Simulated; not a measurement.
# Hf2As2Sn2, PBE: a self-consistent calculation at fixed positions

Program: an electronic-structure code (development build), plane waves with its own PAW datasets. The cell is a known structure type with other elements put in, at an estimated volume. It was generated, and needn't be a real material.

## Input

Lengths are in Å, energies in eV and positions fractional. Keys for the starting density, mixing and convergence are left out.

```yaml
crystal:
  lattice:
    - [3.803217, 0.0, 0.0]
    - [-1.901609, 3.293687, 0.0]
    - [0.0, 0.0, 11.905909]
  atoms:
    - { symbol: Hf, position: [0.3333, 0.6667, 0.0] }
    - { symbol: Hf, position: [0.6666, 0.3333, 0.5] }
    - { symbol: As, position: [0.3333, 0.6667, 0.6709] }
    - { symbol: As, position: [0.6666, 0.3333, 0.1709] }
    - { symbol: Sn, position: [0.0, 0.0, 0.2742] }
    - { symbol: Sn, position: [0.0, 0.0, 0.7742] }
kpoints:
  mp_grid: { grid: [6, 6, 2], shift: [0.0, 0.0, 0.0] }
magnetization:
  spin_polarized: false
scf:
  occupations: { method: fermi_dirac }
  lower_state_search: "off"
hamiltonian:
  pseudopotentials: { kind: paw }
  xc: pbe
basis:
  ecutwfc: 420
```

## Result

- Free energy: -53200.6358 eV per cell, -8866.7726 eV per atom (its zero depends on the PAW datasets)
- Energy extrapolated to zero smearing: -53200.5405 eV per cell
- Valence electrons: 110
- k-points at the start of the run: 26
- Spin: not polarised

Electrons near each atom are the smooth valence density's integral over a sphere (radii in Å: Hf 1.40, As 1.40, Sn 1.40). The spheres may overlap, only waves up to 11 Å⁻¹ are summed, and the values aren't ionic charges.

| Atom | Electrons |
|---|---|
| Hf 1 | 23.63 |
| Hf 2 | 23.63 |
| As 3 | 14.38 |
| As 4 | 14.38 |
| Sn 5 | 12.40 |
| Sn 6 | 12.40 |

Long-wave Fourier components of the smooth valence density, as its integral over the cell times exp(-iG·r), in electrons:

| h k l | d, Å | Re | Im |
|---|---|---|---|
| 0 0 2 | 5.953 | 8.87 | -15.2 |
| 0 1 0 | 3.294 | -11.3 | 0.00 |
| 1 0 0 | 3.294 | -11.3 | -0.01 |
| 1 -1 0 | 3.294 | -11.3 | -0.01 |
| 0 1 1 | 3.175 | -15.8 | 22.3 |
| 0 1 -1 | 3.175 | 15.8 | 22.3 |
| 1 0 1 | 3.175 | 15.8 | -22.3 |
| 1 0 -1 | 3.175 | -15.8 | -22.3 |
| 1 -1 1 | 3.175 | -15.8 | 22.3 |
| 1 -1 -1 | 3.175 | 15.8 | 22.3 |
| 0 0 4 | 2.977 | 39.5 | 9.07 |
| 0 1 2 | 2.882 | -26.4 | 12.9 |
| 0 1 -2 | 2.882 | -26.4 | -12.9 |
| 1 0 2 | 2.882 | -26.4 | 12.9 |

This state isn't known to be the ground state.
